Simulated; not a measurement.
# Rh4Se8, a composed functional: a self-consistent calculation at fixed positions

Program: an electronic-structure code (development build), plane waves with its own PAW datasets. The cell matches entry 1538722 of the Crystallography Open Database, at 0.979 times its volume per atom.

## Input

Lengths are in Å, energies in eV and positions fractional. Keys for the starting density, mixing and convergence are left out.

```yaml
crystal:
  lattice:
    - [5.94025924, 0.0, 0.0]
    - [0.0, 5.94025924, 0.0]
    - [0.0, 0.0, 5.94025924]
  atoms:
    - { symbol: Rh, position: [0.0, 0.0, 0.0] }
    - { symbol: Rh, position: [0.5, 0.0, 0.5] }
    - { symbol: Rh, position: [0.5, 0.5, 0.0] }
    - { symbol: Rh, position: [0.0, 0.5, 0.5] }
    - { symbol: Se, position: [0.3827, 0.3827, 0.3827] }
    - { symbol: Se, position: [0.1173, 0.6173, 0.8827] }
    - { symbol: Se, position: [0.8827, 0.1173, 0.6173] }
    - { symbol: Se, position: [0.6173, 0.8827, 0.1173] }
    - { symbol: Se, position: [0.6173, 0.6173, 0.6173] }
    - { symbol: Se, position: [0.8827, 0.3827, 0.1173] }
    - { symbol: Se, position: [0.1173, 0.8827, 0.3827] }
    - { symbol: Se, position: [0.3827, 0.1173, 0.8827] }
kpoints:
  mp_grid: { grid: [3, 3, 3], shift: [0.0, 0.0, 0.0] }
magnetization:
  spin_polarized: false
scf:
  occupations: { method: fermi_dirac }
  lower_state_search: "off"
hamiltonian:
  pseudopotentials: { kind: paw }
  xc: { exchange: { rpw86: 0.25, pbe: 0.75 }, correlation: lyp }
basis:
  ecutwfc: 420
```

## Result

- Free energy: -69464.6193 eV per cell, -5788.7183 eV per atom (its zero depends on the PAW datasets)
- Energy extrapolated to zero smearing: -69464.5088 eV per cell
- Valence electrons: 196
- k-points at the start of the run: 4
- Spin: not polarised

Electrons near each atom are the smooth valence density's integral over a sphere (radii in Å: Rh 1.40, Se 1.40). The spheres may overlap, only waves up to 11 Å⁻¹ are summed, and the values aren't ionic charges.

| Atom | Electrons |
|---|---|
| Rh 1 | 16.58 |
| Rh 2 | 16.58 |
| Rh 3 | 16.58 |
| Rh 4 | 16.58 |
| Se 5 | 15.23 |
| Se 6 | 15.23 |
| Se 7 | 15.23 |
| Se 8 | 15.23 |
| Se 9 | 15.23 |
| Se 10 | 15.23 |
| Se 11 | 15.23 |
| Se 12 | 15.23 |

Long-wave Fourier components of the smooth valence density, as its integral over the cell times exp(-iG·r), in electrons:

| h k l | d, Å | Re | Im |
|---|---|---|---|
| 1 1 1 | 3.430 | 9.42 | 0.00 |
| 1 1 -1 | 3.430 | 9.42 | 0.00 |
| 1 -1 1 | 3.430 | 9.42 | 0.00 |
| 1 -1 -1 | 3.430 | 9.42 | 0.00 |
| 0 0 2 | 2.970 | 50.9 | 0.00 |
| 0 2 0 | 2.970 | 50.9 | 0.00 |
| 2 0 0 | 2.970 | 50.9 | 0.00 |
| 0 2 1 | 2.657 | 53.5 | 0.00 |
| 0 2 -1 | 2.657 | -53.5 | 0.00 |
| 1 0 2 | 2.657 | 53.5 | 0.00 |
| 1 0 -2 | 2.657 | -53.5 | 0.00 |
| 2 1 0 | 2.657 | 53.5 | 0.00 |
| 2 -1 0 | 2.657 | -53.5 | 0.00 |
| 1 1 2 | 2.425 | -36.9 | 0.00 |

This state isn't known to be the ground state.
